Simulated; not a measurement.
# Y2Ca2S3, r2SCAN: a self-consistent calculation at fixed positions

Program: an electronic-structure code (development build), plane waves with its own PAW datasets. The cell is a crystal's, with a point defect. It was generated, and needn't be a real material.

## Input

Lengths are in Å, energies in eV and positions fractional. Keys for the starting density, mixing and convergence are left out.

```yaml
crystal:
  lattice:
    - [6.07351, 3.4721, 0.101581]
    - [-2.07155, 3.553588, -0.027599]
    - [2.132507, 1.166433, 7.158622]
  atoms:
    - { symbol: "Y", position: [0.997266, 0.471208, 0.512854] }
    - { symbol: "Y", position: [0.523519, 0.986739, 0.463008] }
    - { symbol: Ca, position: [0.003244, 0.005675, 0.998852] }
    - { symbol: Ca, position: [0.519435, 0.503398, 0.011998] }
    - { symbol: S, position: [0.75845, 0.986693, 0.72084] }
    - { symbol: S, position: [0.221479, 0.959781, 0.255873] }
    - { symbol: S, position: [0.725648, 0.560444, 0.300254] }
kpoints:
  mp_grid: { grid: [3, 5, 3], shift: [0.0, 0.0, 0.5] }
magnetization:
  spin_polarized: false
scf:
  occupations: { method: fermi_dirac }
  lower_state_search: "off"
hamiltonian:
  pseudopotentials: { kind: paw }
  xc: r2scan
basis:
  ecutwfc: 500
```

## Result

- Free energy: -14091.8353 eV per cell, -2013.1193 eV per atom (its zero depends on the PAW datasets)
- Energy extrapolated to zero smearing: -14091.7566 eV per cell
- Valence electrons: 60
- k-points at the start of the run: 23
- Spin: not polarised

Electrons near each atom are the smooth valence density's integral over a sphere (radii in Å: Y 1.40, Ca 1.40, S 1.32). The spheres may overlap, only waves up to 11 Å⁻¹ are summed, and the values aren't ionic charges.

| Atom | Electrons |
|---|---|
| Y 1 | 8.74 |
| Y 2 | 8.93 |
| Ca 3 | 8.32 |
| Ca 4 | 8.33 |
| S 5 | 5.36 |
| S 6 | 5.34 |
| S 7 | 5.53 |

Long-wave Fourier components of the smooth valence density, as its integral over the cell times exp(-iG·r), in electrons:

| h k l | d, Å | Re | Im |
|---|---|---|---|
| 0 0 1 | 7.122 | -3.82 | -6.95 |
| 1 0 0 | 6.592 | 0.56 | 7.35 |
| 1 0 1 | 5.928 | -4.64 | 0.70 |
| 1 0 -1 | 4.188 | 3.73 | -5.15 |
| 0 1 0 | 4.113 | 4.13 | 2.10 |
| 1 0 2 | 3.693 | -0.54 | -4.12 |
| 0 1 -1 | 3.582 | -1.73 | -1.52 |
| 0 0 2 | 3.561 | 14.6 | 1.97 |
| 0 1 1 | 3.542 | 2.38 | 1.58 |
| 1 -1 0 | 3.495 | 2.44 | -0.92 |
| 1 1 0 | 3.484 | 0.90 | -4.90 |
| 2 0 1 | 3.466 | -0.74 | 1.52 |
| 1 -1 1 | 3.402 | 14.1 | -2.94 |
| 1 1 1 | 3.357 | 14.7 | -0.22 |

This state isn't known to be the ground state.
